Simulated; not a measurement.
# Sb2Te3SeNi4, a composed functional: a self-consistent calculation at fixed positions

Program: an electronic-structure code (development build), plane waves with its own PAW datasets. The cell is a crystal's, with a point defect. It was generated, and needn't be a real material.

## Input

Lengths are in Å, energies in eV and positions fractional. Keys for the starting density, mixing and convergence are left out.

```yaml
crystal:
  lattice:
    - [3.952641, 0.149778, 0.098947]
    - [-1.846609, 3.229351, -0.141398]
    - [0.396346, -0.425178, 15.626802]
  atoms:
    - { symbol: Sb, position: [0.288464, 0.586083, 0.245019] }
    - { symbol: Sb, position: [0.688807, 0.239046, 0.73973] }
    - { symbol: Te, position: [0.333884, 0.615778, 0.570621] }
    - { symbol: Te, position: [0.5778, 0.312994, 0.09781] }
    - { symbol: Te, position: [0.345905, 0.669256, 0.89688] }
    - { symbol: Se, position: [0.634201, 0.310163, 0.42128] }
    - { symbol: Ni, position: [0.965083, 0.948232, 0.186126] }
    - { symbol: Ni, position: [0.024798, 0.032334, 0.669648] }
    - { symbol: Ni, position: [0.059352, 0.058993, 0.335719] }
    - { symbol: Ni, position: [0.963915, 0.089766, 0.835398] }
kpoints:
  mp_grid: { grid: [5, 6, 2], shift: [0.5, 0.0, 0.5] }
magnetization:
  spin_polarized: false
scf:
  occupations: { method: fermi_dirac }
  lower_state_search: "off"
hamiltonian:
  pseudopotentials: { kind: paw }
  xc: { exchange: { b88: 0.46, rpw86: 0.54 }, correlation: pbe }
basis:
  ecutwfc: 420
```

## Result

- Free energy: -63017.3572 eV per cell, -6301.7357 eV per atom (its zero depends on the PAW datasets)
- Energy extrapolated to zero smearing: -63017.2599 eV per cell
- Valence electrons: 166
- k-points at the start of the run: 30
- Spin: not polarised

Electrons near each atom are the smooth valence density's integral over a sphere (radii in Å: Sb 1.40, Te 1.40, Se 1.40, Ni 1.38). The spheres may overlap, only waves up to 11 Å⁻¹ are summed, and the values aren't ionic charges.

| Atom | Electrons |
|---|---|
| Sb 1 | 13.48 |
| Sb 2 | 13.70 |
| Te 3 | 14.01 |
| Te 4 | 14.15 |
| Te 5 | 14.34 |
| Se 6 | 14.90 |
| Ni 7 | 18.27 |
| Ni 8 | 18.18 |
| Ni 9 | 17.81 |
| Ni 10 | 18.48 |

Long-wave Fourier components of the smooth valence density, as its integral over the cell times exp(-iG·r), in electrons:

| h k l | d, Å | Re | Im |
|---|---|---|---|
| 0 0 1 | 15.592 | -4.92 | -1.15 |
| 0 0 2 | 7.796 | -38.2 | 2.27 |
| 0 0 3 | 5.197 | -10.3 | 3.45 |
| 0 0 4 | 3.898 | -28.5 | 6.69 |
| 1 0 0 | 3.505 | 21.8 | -5.54 |
| 1 0 1 | 3.432 | -6.57 | 5.30 |
| 1 0 -1 | 3.408 | 3.51 | 1.34 |
| 0 1 0 | 3.293 | 24.6 | -20.2 |
| 1 -1 0 | 3.269 | 28.1 | 14.0 |
| 0 1 -1 | 3.260 | -3.55 | -0.14 |
| 1 -1 1 | 3.247 | -20.0 | -7.03 |
| 1 0 2 | 3.217 | -34.6 | 1.92 |
| 0 1 1 | 3.185 | 5.58 | 10.8 |
| 1 0 -2 | 3.177 | -36.8 | -3.81 |

This state isn't known to be the ground state.
